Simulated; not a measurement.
# La2Se4V2O2, PBE +U: a self-consistent calculation at fixed positions

Program: an electronic-structure code (development build), plane waves with its own PAW datasets. The cell is strained, with displaced atoms. It was generated, and needn't be a real material.

## Input

Lengths are in Å, energies in eV and positions fractional. Keys for the starting density, mixing and convergence are left out.

```yaml
crystal:
  lattice:
    - [0.076752, 3.772951, 0.04015]
    - [5.751193, -1.770806, -0.1172]
    - [0.167831, -0.086612, -8.304294]
  atoms:
    - { symbol: La, position: [0.241701, 0.456237, 0.805232] }
    - { symbol: La, position: [0.744696, 0.518629, 0.191138] }
    - { symbol: Se, position: [0.951776, 0.896498, 0.795257] }
    - { symbol: Se, position: [0.058826, 0.084397, 0.195449] }
    - { symbol: Se, position: [0.607246, 0.219915, 0.529557] }
    - { symbol: Se, position: [0.327667, 0.706146, 0.463733] }
    - { symbol: V, position: [0.500235, 0.046383, 0.983258], spin: 2.0 }
    - { symbol: V, position: [0.97941, 0.982605, 0.460102], spin: 2.0 }
    - { symbol: O, position: [0.638248, 0.351124, 0.962137] }
    - { symbol: O, position: [0.34716, 0.654286, 0.078993] }
kpoints:
  mp_grid: { grid: [5, 3, 2], shift: [0.5, 0.0, 0.0] }
magnetization:
  spin_polarized: true
scf:
  occupations: { method: gaussian, width: 0.0155 }
  lower_state_search: "off"
hamiltonian:
  pseudopotentials: { kind: paw }
  xc: pbe
  hubbard:
    projectors: atomic
    sites: [{ species: V, l: d, u_eff: 3.46 }, { species: O, l: p, u_eff: 1.3 }]
basis:
  ecutwfc: 420
```

## Result

- Free energy: -41340.8289 eV per cell, -4134.0829 eV per atom (its zero depends on the PAW datasets)
- Energy extrapolated to zero smearing: -41340.8288 eV per cell
- Valence electrons: 124
- k-points at the start of the run: 16
- Spin: collinear
- Total spin moment of the cell: about 4.2 μB

Electrons near each atom are the smooth valence density's integral over a sphere (radii in Å: La 1.40, Se 1.40, V 1.40, O 0.95). The spheres may overlap, only waves up to 11 Å⁻¹ are summed, and the values aren't ionic charges. The spin moments are the program's own, from other spheres that don't overlap.

| Atom | Electrons | Spin moment, μB |
|---|---|---|
| La 1 | 8.30 | 0.02 |
| La 2 | 8.55 | 0.00 |
| Se 3 | 15.15 | -0.10 |
| Se 4 | 15.34 | -0.10 |
| Se 5 | 15.20 | -0.09 |
| Se 6 | 15.22 | -0.06 |
| V 7 | 12.65 | 1.59 |
| V 8 | 12.50 | 1.74 |
| O 9 | 5.93 | -0.02 |
| O 10 | 5.75 | -0.02 |

Long-wave Fourier components of the smooth valence density, as its integral over the cell times exp(-iG·r), in electrons:

| h k l | d, Å | Re | Im |
|---|---|---|---|
| 0 0 1 | 8.299 | -2.65 | -3.48 |
| 0 1 0 | 5.783 | 22.2 | -1.89 |
| 0 1 1 | 4.830 | -5.37 | -4.32 |
| 0 1 -1 | 4.663 | -0.09 | -4.40 |
| 0 0 2 | 4.149 | 19.5 | 4.43 |
| 1 0 0 | 3.628 | 1.66 | -3.00 |
| 1 -1 0 | 3.542 | 4.75 | -4.38 |
| 0 1 2 | 3.433 | -7.47 | -0.47 |
| 1 0 -1 | 3.336 | 2.65 | 3.73 |
| 1 0 1 | 3.313 | -6.39 | -0.66 |
| 0 1 -2 | 3.313 | 12.9 | -8.08 |
| 1 -1 -1 | 3.296 | 1.07 | -2.00 |
| 1 -1 1 | 3.220 | 8.47 | -6.50 |
| 0 2 0 | 2.891 | 7.84 | -10.1 |

This state isn't known to be the ground state.
